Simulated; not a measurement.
# N2CH6, PBE: a self-consistent calculation at fixed positions

Program: an electronic-structure code (development build), plane waves with its own PAW datasets. The system is an isolated atom, molecule or cluster in a periodic box.

## Input

Lengths are in Å, energies in eV and positions fractional. Keys for the starting density, mixing and convergence are left out.

```yaml
crystal:
  lattice:
    - [11.157942, 0.0, 0.0]
    - [0.0, 10.428809, 0.0]
    - [0.0, 0.0, 9.485741]
  atoms:
    - { symbol: "N", position: [0.593373613, 0.451702686, 0.489056554] }
    - { symbol: "N", position: [0.503657113, 0.447972759, 0.581216261] }
    - { symbol: C, position: [0.411983023, 0.54064699, 0.531940775] }
    - { symbol: H, position: [0.565127388, 0.410871724, 0.398158994] }
    - { symbol: H, position: [0.66151166, 0.384909375, 0.523733006] }
    - { symbol: H, position: [0.464285784, 0.362153849, 0.580305466] }
    - { symbol: H, position: [0.455638425, 0.637846151, 0.531425991] }
    - { symbol: H, position: [0.33848834, 0.549220343, 0.601841006] }
    - { symbol: H, position: [0.383597721, 0.509822785, 0.433589621] }
kpoints:
  mp_grid: { grid: [1, 1, 1], shift: [0.0, 0.0, 0.0] }
magnetization:
  spin_polarized: false
scf:
  occupations: { method: fixed }
  lower_state_search: "off"
hamiltonian:
  pseudopotentials: { kind: paw }
  xc: pbe
basis:
  ecutwfc: 420
```

## Result

- Free energy: -1113.9534 eV per cell, -123.7726 eV per atom (its zero depends on the PAW datasets)
- Valence electrons: 20
- k-points at the start of the run: 1
- Spin: not polarised

Electrons near each atom are the smooth valence density's integral over a sphere (radii in Å: N 1.02, C 1.06, H 0.66). The spheres may overlap, only waves up to 11 Å⁻¹ are summed, and the values aren't ionic charges.

| Atom | Electrons |
|---|---|
| N 1 | 5.64 |
| N 2 | 5.72 |
| C 3 | 4.74 |
| H 4 | 1.00 |
| H 5 | 0.87 |
| H 6 | 1.03 |
| H 7 | 0.84 |
| H 8 | 0.92 |
| H 9 | 0.96 |

Long-wave Fourier components of the smooth valence density, as its integral over the cell times exp(-iG·r), in electrons:

| h k l | d, Å | Re | Im |
|---|---|---|---|
| 1 0 0 | 11.158 | -16.7 | 0.14 |
| 0 1 0 | 10.429 | -17.6 | -2.64 |
| 0 0 1 | 9.486 | -17.7 | 3.24 |
| 1 1 0 | 7.619 | 16.9 | 2.31 |
| 1 -1 0 | 7.619 | 12.5 | -2.41 |
| 1 0 1 | 7.227 | 15.7 | -3.21 |
| 1 0 -1 | 7.227 | 13.8 | 2.61 |
| 0 1 1 | 7.017 | 16.0 | -0.57 |
| 0 1 -1 | 7.017 | 15.3 | 5.07 |
| 1 1 1 | 5.940 | -16.3 | 0.87 |
| 1 1 -1 | 5.940 | -13.8 | -4.41 |
| 1 -1 1 | 5.940 | -11.3 | 4.60 |
| 1 -1 -1 | 5.940 | -10.5 | -0.25 |
| 2 0 0 | 5.579 | 9.14 | -0.31 |

This state isn't known to be the ground state.
